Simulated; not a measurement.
# Si4Te4Zr4Ge, a composed functional: a self-consistent calculation at fixed positions

Program: an electronic-structure code (development build), plane waves with its own PAW datasets. The cell is a crystal's, with a point defect. It was generated, and needn't be a real material.

## Input

Lengths are in Å, energies in eV and positions fractional. Keys for the starting density, mixing and convergence are left out.

```yaml
crystal:
  lattice:
    - [7.667689, 0.000199, -0.000225]
    - [0.0001, 3.833766, 1.0e-06]
    - [-0.000258, 3.0e-06, 8.825534]
  atoms:
    - { symbol: Si, position: [0.991938, 0.010858, 0.995322] }
    - { symbol: Si, position: [0.494364, 0.989972, 0.008216] }
    - { symbol: Si, position: [0.251382, 0.492999, 0.997887] }
    - { symbol: Si, position: [0.735297, 0.480039, 0.010619] }
    - { symbol: Te, position: [0.030785, 0.517028, 0.634573] }
    - { symbol: Te, position: [0.522821, 0.506033, 0.631894] }
    - { symbol: Te, position: [0.242458, 0.98684, 0.376539] }
    - { symbol: Te, position: [0.760818, 0.978534, 0.356319] }
    - { symbol: Zr, position: [0.975882, 0.512113, 0.23184] }
    - { symbol: Zr, position: [0.498194, 0.506114, 0.240551] }
    - { symbol: Zr, position: [0.25994, 0.026889, 0.773708] }
    - { symbol: Zr, position: [0.753799, 0.982131, 0.769729] }
    - { symbol: Ge, position: [0.814773, 0.476522, 0.452922] }
kpoints:
  mp_grid: { grid: [3, 5, 2], shift: [0.0, 0.5, 0.0] }
magnetization:
  spin_polarized: false
scf:
  occupations: { method: fermi_dirac }
  lower_state_search: "off"
hamiltonian:
  pseudopotentials: { kind: paw }
  xc: { exchange: slater, correlation: none }
basis:
  ecutwfc: 420
```

## Result

- Free energy: -49127.3879 eV per cell, -3779.0298 eV per atom (its zero depends on the PAW datasets)
- Energy extrapolated to zero smearing: -49127.2842 eV per cell
- Valence electrons: 142
- k-points at the start of the run: 16
- Spin: not polarised

Electrons near each atom are the smooth valence density's integral over a sphere (radii in Å: Si 1.40, Te 1.40, Zr 1.40, Ge 1.40). The spheres may overlap, only waves up to 11 Å⁻¹ are summed, and the values aren't ionic charges.

| Atom | Electrons |
|---|---|
| Si 1 | 3.32 |
| Si 2 | 3.38 |
| Si 3 | 3.32 |
| Si 4 | 3.39 |
| Te 5 | 14.39 |
| Te 6 | 14.26 |
| Te 7 | 14.19 |
| Te 8 | 14.97 |
| Zr 9 | 10.44 |
| Zr 10 | 10.13 |
| Zr 11 | 10.14 |
| Zr 12 | 10.08 |
| Ge 13 | 14.57 |

Long-wave Fourier components of the smooth valence density, as its integral over the cell times exp(-iG·r), in electrons:

| h k l | d, Å | Re | Im |
|---|---|---|---|
| 0 0 1 | 8.825 | -33.6 | -4.26 |
| 1 0 0 | 7.668 | 5.85 | 12.7 |
| 1 0 -1 | 5.788 | -11.7 | -6.61 |
| 1 0 1 | 5.788 | 1.15 | -11.7 |
| 0 0 2 | 4.413 | -19.2 | 7.57 |
| 2 0 0 | 3.834 | -8.84 | 4.77 |
| 0 1 0 | 3.834 | -11.2 | 2.60 |
| 1 0 -2 | 3.825 | 8.18 | 1.12 |
| 1 0 2 | 3.825 | -1.58 | 7.76 |
| 2 0 -1 | 3.517 | -2.16 | -7.72 |
| 0 1 1 | 3.516 | 12.1 | -2.08 |
| 0 1 -1 | 3.516 | 9.43 | -0.61 |
| 2 0 1 | 3.516 | 15.8 | 3.05 |
| 1 1 0 | 3.429 | -3.70 | -9.61 |

This state isn't known to be the ground state.
